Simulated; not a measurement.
# VP2, LDA with spin-orbit coupling: a self-consistent calculation at fixed positions

Program: an electronic-structure code (development build), plane waves with its own PAW datasets. The cell is a crystal's, with a point defect. It was generated, and needn't be a real material.

## Input

Lengths are in Å, energies in eV and positions fractional. Keys for the starting density, mixing and convergence are left out.

```yaml
crystal:
  lattice:
    - [1.584968, 2.761123, 0.001028]
    - [-1.561182, 2.74739, -0.013371]
    - [0.028164, -0.01394, 6.16824]
  atoms:
    - { symbol: V, position: [0.955305, 0.115556, 0.016383], spin: 2, spin_axis: [0.00457, -0.00226, 0.99999] }
    - { symbol: P, position: [0.416935, 0.334581, 0.241336] }
    - { symbol: P, position: [0.807455, 0.63213, 0.743446] }
kpoints:
  mp_grid: { grid: [7, 7, 3], shift: [0.0, 0.5, 0.5] }
magnetization:
  noncollinear: true
  spin_orbit: true
scf:
  occupations: { method: fermi_dirac }
hamiltonian:
  pseudopotentials: { kind: paw_fr }
  xc: lda
basis:
  ecutwfc: 420
```

## Result

- Free energy: -4312.0637 eV per cell, -1437.3546 eV per atom (its zero depends on the PAW datasets)
- Energy extrapolated to zero smearing: -4312.0269 eV per cell
- Valence electrons: 23
- k-points at the start of the run: 147
- Spin: spinor wavefunctions, with every site's spin moment under 0.01 μB

Electrons near each atom are the smooth valence density's integral over a sphere (radii in Å: V 1.40, P 1.39). The spheres may overlap, only waves up to 11 Å⁻¹ are summed, and the values aren't ionic charges.

| Atom | Electrons |
|---|---|
| V 1 | 12.88 |
| P 2 | 4.76 |
| P 3 | 4.34 |

Long-wave Fourier components of the smooth valence density, as its integral over the cell times exp(-iG·r), in electrons:

| h k l | d, Å | Re | Im |
|---|---|---|---|
| 0 0 1 | 6.168 | 11.5 | -1.20 |
| 0 0 2 | 3.084 | 4.72 | -2.13 |
| 1 1 0 | 2.754 | 5.83 | -2.48 |
| 1 0 0 | 2.742 | 6.82 | 2.87 |
| 0 1 0 | 2.722 | 4.19 | -5.44 |
| 1 1 -1 | 2.519 | 5.35 | -1.30 |
| 1 0 1 | 2.511 | 5.50 | 2.60 |
| 1 1 1 | 2.511 | 7.69 | -4.67 |
| 1 0 -1 | 2.500 | 8.05 | 1.35 |
| 0 1 -1 | 2.499 | 7.50 | -4.19 |
| 0 1 1 | 2.481 | 3.10 | -5.60 |
| 1 1 -2 | 2.059 | 5.82 | -1.59 |
| 0 0 3 | 2.056 | 5.22 | -1.74 |
| 1 0 2 | 2.055 | 6.00 | 0.42 |

This state isn't known to be the ground state.
